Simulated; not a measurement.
# Na2HgO2, PBEsol with spin-orbit coupling: a self-consistent calculation at fixed positions

Program: an electronic-structure code (development build), plane waves with its own PAW datasets. The cell is a known structure type with other elements put in, then strained and with its atoms displaced. It was generated, and needn't be a real material.

## Input

Lengths are in Å, energies in eV and positions fractional. Keys for the starting density, mixing and convergence are left out.

```yaml
crystal:
  lattice:
    - [0.053295, 3.571851, 0.033899]
    - [3.539705, 0.053295, 0.000725]
    - [1.795219, 1.752679, -6.214371]
  atoms:
    - { symbol: Na, position: [0.325375, 0.337145, 0.345955] }
    - { symbol: Na, position: [0.647569, 0.678057, 0.661951] }
    - { symbol: Hg, position: [0.007509, 0.022524, 0.992517] }
    - { symbol: O, position: [0.128028, 0.15223, 0.718315] }
    - { symbol: O, position: [0.854249, 0.856493, 0.289883] }
kpoints:
  mp_grid: { grid: [5, 5, 3], shift: [0.0, 0.0, 0.5] }
magnetization:
  noncollinear: true
  spin_orbit: true
scf:
  occupations: { method: fermi_dirac, width: 0.0569 }
hamiltonian:
  pseudopotentials: { kind: paw_fr }
  xc: pbesol
basis:
  ecutwfc: 420
```

## Result

- Free energy: -17780.5085 eV per cell, -3556.1017 eV per atom (its zero depends on the PAW datasets)
- Energy extrapolated to zero smearing: -17780.5085 eV per cell
- Valence electrons: 50
- k-points at the start of the run: 38
- Spin: spinor wavefunctions, with every site's spin moment under 0.01 μB

Electrons near each atom are the smooth valence density's integral over a sphere (radii in Å: Na 1.40, Hg 1.40, O 0.95). The spheres may overlap, only waves up to 11 Å⁻¹ are summed, and the values aren't ionic charges.

| Atom | Electrons |
|---|---|
| Na 1 | 8.34 |
| Na 2 | 8.34 |
| Hg 3 | 19.66 |
| O 4 | 5.86 |
| O 5 | 5.69 |

Long-wave Fourier components of the smooth valence density, as the integral over the cell of the density times exp(-iG·r), in electrons:

| h k l | d, Å | Re | Im |
|---|---|---|---|
| 0 0 1 | 6.231 | 6.05 | 1.06 |
| 1 0 0 | 3.450 | 12.7 | -0.93 |
| 1 0 1 | 3.415 | 13.6 | -0.19 |
| 0 1 1 | 3.404 | 13.3 | -1.15 |
| 0 1 0 | 3.404 | 12.7 | -1.77 |
| 0 0 2 | 3.115 | -1.09 | 1.91 |
| 1 0 -1 | 2.733 | 16.6 | -0.29 |
| 0 1 2 | 2.694 | 16.5 | -1.19 |
| 0 1 -1 | 2.694 | 16.1 | -2.40 |
| 1 0 2 | 2.682 | 16.1 | 0.93 |
| 1 1 1 | 2.552 | 30.7 | -1.33 |
| 1 -1 0 | 2.476 | 29.8 | 3.21 |
| 1 1 0 | 2.373 | 2.10 | -2.12 |
| 1 1 2 | 2.350 | 0.77 | -0.76 |

This state isn't known to be the ground state.
